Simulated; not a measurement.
# O2S2La2Cu2, PBE: a self-consistent calculation at fixed positions

Program: an electronic-structure code (development build), plane waves with its own PAW datasets. The cell is strained, with displaced atoms. It was generated, and needn't be a real material.

## Input

Lengths are in Å, energies in eV and positions fractional. Keys for the starting density, mixing and convergence are left out.

```yaml
crystal:
  lattice:
    - [4.130272, 0.05149, 0.067435]
    - [0.05149, 4.083795, 0.064461]
    - [0.143728, 0.137389, 8.223086]
  atoms:
    - { symbol: O, position: [0.241301, 0.761114, 0.003257] }
    - { symbol: O, position: [0.743215, 0.267419, 0.016404] }
    - { symbol: S, position: [0.240606, 0.256905, 0.674059] }
    - { symbol: S, position: [0.753266, 0.732016, 0.328974] }
    - { symbol: La, position: [0.231704, 0.228702, 0.143688] }
    - { symbol: La, position: [0.750547, 0.738375, 0.843567] }
    - { symbol: Cu, position: [0.244161, 0.760414, 0.494804] }
    - { symbol: Cu, position: [0.732134, 0.279765, 0.49795] }
kpoints:
  mp_grid: { grid: [4, 5, 3], shift: [0.5, 0.0, 0.5] }
magnetization:
  spin_polarized: false
scf:
  occupations: { method: fermi_dirac }
  lower_state_search: "off"
hamiltonian:
  pseudopotentials: { kind: paw }
  xc: pbe
basis:
  ecutwfc: 420
```

## Result

- Free energy: -28700.4328 eV per cell, -3587.5541 eV per atom (its zero depends on the PAW datasets)
- Energy extrapolated to zero smearing: -28700.4327 eV per cell
- Valence electrons: 84
- k-points at the start of the run: 30
- Spin: not polarised

Electrons near each atom are the smooth valence density's integral over a sphere (radii in Å: O 0.95, S 1.32, La 1.40, Cu 1.40). The spheres may overlap, only waves up to 11 Å⁻¹ are summed, and the values aren't ionic charges.

| Atom | Electrons |
|---|---|
| O 1 | 5.70 |
| O 2 | 5.70 |
| S 3 | 5.38 |
| S 4 | 5.39 |
| La 5 | 8.33 |
| La 6 | 8.19 |
| Cu 7 | 18.44 |
| Cu 8 | 18.50 |

Long-wave Fourier components of the smooth valence density, as the integral over the cell of the density times exp(-iG·r), in electrons:

| h k l | d, Å | Re | Im |
|---|---|---|---|
| 0 0 1 | 8.217 | -18.8 | -1.10 |
| 1 0 0 | 4.128 | -0.10 | -0.08 |
| 0 0 2 | 4.108 | 34.8 | -0.06 |
| 0 1 0 | 4.081 | -2.41 | 0.25 |
| 1 0 1 | 3.738 | -0.91 | -0.70 |
| 0 1 1 | 3.703 | -0.41 | -1.24 |
| 1 0 -1 | 3.640 | 3.85 | -0.02 |
| 0 1 -1 | 3.610 | 4.71 | 0.03 |
| 1 0 2 | 2.961 | -11.7 | -1.14 |
| 0 1 2 | 2.943 | -14.6 | -1.01 |
| 1 1 0 | 2.938 | 25.1 | -3.39 |
| 1 -1 0 | 2.868 | -24.3 | -7.35 |
| 1 0 -2 | 2.865 | 8.48 | -0.16 |
| 0 1 -2 | 2.850 | 10.5 | 0.62 |

This state isn't known to be the ground state.
